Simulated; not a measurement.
# Ta, r2SCAN: a self-consistent calculation at fixed positions

Program: an electronic-structure code (development build), plane waves with its own PAW datasets. The cell is a known structure type with other elements put in, then strained and with its atoms displaced. It was generated, and needn't be a real material.

## Input

Lengths are in Å, energies in eV and positions fractional. Keys for the starting density, mixing and convergence are left out.

```yaml
crystal:
  lattice:
    - [-1.660036, 1.608744, 1.631702]
    - [1.617946, -1.676277, 1.657144]
    - [1.633763, 1.650003, -1.699235]
  atoms:
    - { symbol: Ta, position: [0.046909, 0.015664, 0.004271] }
kpoints:
  mp_grid: { grid: [8, 8, 8], shift: [0.0, 0.0, 0.5] }
magnetization:
  spin_polarized: false
scf:
  occupations: { method: methfessel_paxton, width: 0.0125 }
  lower_state_search: "off"
hamiltonian:
  pseudopotentials: { kind: paw }
  xc: r2scan
basis:
  ecutwfc: 500
```

## Result

- Free energy: -9944.2862 eV per cell, -9944.2862 eV per atom (its zero depends on the PAW datasets)
- Energy extrapolated to zero smearing: -9944.2862 eV per cell
- Valence electrons: 13
- k-points at the start of the run: 256
- Spin: not polarised

Electrons near each atom are the smooth valence density's integral over a sphere (radii in Å: Ta 1.40). The spheres may overlap, only waves up to 11 Å⁻¹ are summed, and the values aren't ionic charges.

| Atom | Electrons |
|---|---|
| Ta 1 | 11.44 |

Long-wave Fourier components of the smooth valence density, as its integral over the cell times exp(-iG·r), in electrons:

| h k l | d, Å | Re | Im |
|---|---|---|---|
| 0 1 -1 | 2.363 | 4.67 | -0.34 |
| 1 0 -1 | 2.342 | 4.44 | -1.22 |
| 1 -1 0 | 2.320 | 4.44 | -0.88 |
| 0 0 1 | 2.281 | 4.39 | -0.12 |
| 0 1 0 | 2.281 | 4.37 | -0.43 |
| 1 0 0 | 2.266 | 4.15 | -1.26 |
| 1 1 -1 | 1.643 | 2.00 | -0.77 |
| 1 -1 1 | 1.628 | 2.02 | -0.46 |
| 1 -1 -1 | 1.625 | 2.04 | -0.35 |
| 1 1 -2 | 1.364 | 1.02 | -0.36 |
| 1 -2 1 | 1.351 | 1.02 | -0.13 |
| 0 1 -2 | 1.348 | 0.99 | -0.04 |
| 0 2 -1 | 1.348 | 0.98 | -0.17 |
| 1 0 -2 | 1.343 | 0.94 | -0.23 |

This state isn't known to be the ground state.
